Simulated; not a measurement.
# C2Ta2In6, PBE0: a self-consistent calculation at fixed positions

Program: an electronic-structure code (development build), plane waves with its own PAW datasets. The cell is a known structure type with other elements put in, at an estimated volume. It was generated, and needn't be a real material.

## Input

Lengths are in Å, energies in eV and positions fractional. Keys for the starting density, mixing and convergence are left out.

```yaml
crystal:
  lattice:
    - [3.2931, 5.703811, 0.0]
    - [-3.2931, 5.703811, 0.0]
    - [0.0, -3.802541, 5.871009]
  atoms:
    - { symbol: C, position: [0.2808, 0.2808, 0.8424] }
    - { symbol: C, position: [0.7808, 0.7808, 0.3424] }
    - { symbol: Ta, position: [0.0009, 0.0009, 0.0027] }
    - { symbol: Ta, position: [0.5009, 0.5009, 0.5027] }
    - { symbol: In, position: [0.11927, 0.3637, 0.2094] }
    - { symbol: In, position: [0.72643, 0.11927, 0.2094] }
    - { symbol: In, position: [0.3637, 0.72643, 0.2094] }
    - { symbol: In, position: [0.22643, 0.8637, 0.7094] }
    - { symbol: In, position: [0.8637, 0.61927, 0.7094] }
    - { symbol: In, position: [0.61927, 0.22643, 0.7094] }
kpoints:
  mp_grid: { grid: [2, 2, 2], shift: [0, 0, 0] }
magnetization:
  spin_polarized: false
scf:
  occupations: { method: fermi_dirac }
hamiltonian:
  pseudopotentials: { kind: paw }
  xc: pbe0
basis:
  ecutwfc: 420
```

## Result

The hybrid ran on the mesh above. Its free energy and density were then corrected to a 4×4×3 mesh, by adding the change that a PBE run showed between the two meshes.

- Free energy: -53947.0343 eV per cell, -5394.7034 eV per atom (its zero depends on the PAW datasets)
- Valence electrons: 112
- k-points at the start of the run: 4
- Spin: not polarised

Electrons near each atom are the smooth valence density's integral over a sphere (radii in Å: C 1.06, Ta 1.40, In 1.40). The spheres may overlap, only waves up to 11 Å⁻¹ are summed, and the values aren't ionic charges.

| Atom | Electrons |
|---|---|
| C 1 | 3.13 |
| C 2 | 3.13 |
| Ta 3 | 11.71 |
| Ta 4 | 11.71 |
| In 5 | 11.67 |
| In 6 | 11.67 |
| In 7 | 11.67 |
| In 8 | 11.67 |
| In 9 | 11.67 |
| In 10 | 11.67 |

Long-wave Fourier components of the smooth valence density, as its integral over the cell times exp(-iG·r), in electrons:

| h k l | d, Å | Re | Im |
|---|---|---|---|
| 0 1 -1 | 4.787 | 22.0 | -5.87 |
| 1 0 -1 | 4.787 | 22.0 | -5.87 |
| 1 1 0 | 4.787 | 22.0 | 5.87 |
| 0 1 1 | 3.486 | 11.6 | -4.74 |
| 1 0 1 | 3.486 | 11.6 | -4.74 |
| 1 1 -2 | 3.486 | 11.6 | 4.74 |
| 1 -1 0 | 3.293 | -3.23 | 0.00 |
| 1 2 -1 | 3.293 | -3.23 | 0.00 |
| 2 1 -1 | 3.293 | -3.23 | 0.00 |
| 0 0 2 | 2.936 | -27.7 | -18.0 |
| 1 2 0 | 2.872 | 33.3 | 8.77 |
| 1 2 -2 | 2.872 | -33.3 | 8.77 |
| 1 -1 1 | 2.872 | 33.3 | 8.77 |
| 1 -1 -1 | 2.872 | -33.3 | 8.77 |

This state isn't known to be the ground state.
